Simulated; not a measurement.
# F6KRb2Bi, a composed functional: a self-consistent calculation at fixed positions

Program: an electronic-structure code (development build), plane waves with its own PAW datasets. The cell is strained, with displaced atoms. It was generated, and needn't be a real material.

## Input

Lengths are in Å, energies in eV and positions fractional. Keys for the starting density, mixing and convergence are left out.

```yaml
crystal:
  lattice:
    - [-0.114595, 4.840969, 4.803454]
    - [4.74283, -0.052839, 4.741698]
    - [4.730722, 4.767105, -0.040731]
  atoms:
    - { symbol: F, position: [0.764108, 0.217849, 0.25974] }
    - { symbol: F, position: [0.27318, 0.749022, 0.225774] }
    - { symbol: F, position: [0.246459, 0.733682, 0.769769] }
    - { symbol: F, position: [0.772243, 0.27196, 0.735261] }
    - { symbol: F, position: [0.221905, 0.241828, 0.769459] }
    - { symbol: F, position: [0.766125, 0.771517, 0.233851] }
    - { symbol: K, position: [0.471572, 0.517892, 0.470634] }
    - { symbol: Rb, position: [0.271195, 0.247837, 0.243982] }
    - { symbol: Rb, position: [0.75802, 0.748124, 0.724524] }
    - { symbol: Bi, position: [0.997842, 0.981903, 0.019262] }
kpoints:
  mp_grid: { grid: [3, 3, 3], shift: [0.5, 0.0, 0.0] }
magnetization:
  spin_polarized: false
scf:
  occupations: { method: fermi_dirac }
  lower_state_search: "off"
hamiltonian:
  pseudopotentials: { kind: paw }
  xc:
    exchange: { pbe: { weight: 1.0, kappa: 0.887, mu: 0.1924 } }
    correlation: pbe
basis:
  ecutwfc: 420
```

## Result

- Free energy: -25234.0611 eV per cell, -2523.4061 eV per atom (its zero depends on the PAW datasets)
- Energy extrapolated to zero smearing: -25234.0611 eV per cell
- Valence electrons: 84
- k-points at the start of the run: 14
- Spin: not polarised

Electrons near each atom are the smooth valence density's integral over a sphere (radii in Å: F 0.96, K 1.40, Rb 1.40, Bi 1.40). The spheres may overlap, only waves up to 11 Å⁻¹ are summed, and the values aren't ionic charges.

| Atom | Electrons |
|---|---|
| F 1 | 6.67 |
| F 2 | 6.69 |
| F 3 | 6.66 |
| F 4 | 6.64 |
| F 5 | 6.67 |
| F 6 | 6.70 |
| K 7 | 8.01 |
| Rb 8 | 7.42 |
| Rb 9 | 7.42 |
| Bi 10 | 12.58 |

Long-wave Fourier components of the smooth valence density, as its integral over the cell times exp(-iG·r), in electrons:

| h k l | d, Å | Re | Im |
|---|---|---|---|
| 1 0 0 | 5.645 | 6.59 | -1.06 |
| 0 1 0 | 5.549 | 5.33 | 2.16 |
| 0 0 1 | 5.532 | 5.95 | -2.67 |
| 1 1 1 | 5.469 | 9.27 | -1.80 |
| 1 0 1 | 4.829 | 17.8 | 0.13 |
| 1 1 0 | 4.792 | 18.3 | 1.71 |
| 0 1 1 | 4.792 | 18.4 | -1.71 |
| 1 -1 0 | 3.447 | 12.4 | 3.76 |
| 1 0 -1 | 3.425 | 12.2 | -5.10 |
| 2 1 1 | 3.408 | 12.4 | 4.16 |
| 0 1 -1 | 3.395 | 11.8 | 5.01 |
| 1 1 2 | 3.358 | 11.4 | 2.54 |
| 1 2 1 | 3.353 | 12.1 | -1.08 |
| 2 0 1 | 2.938 | 6.94 | -3.38 |

This state isn't known to be the ground state.
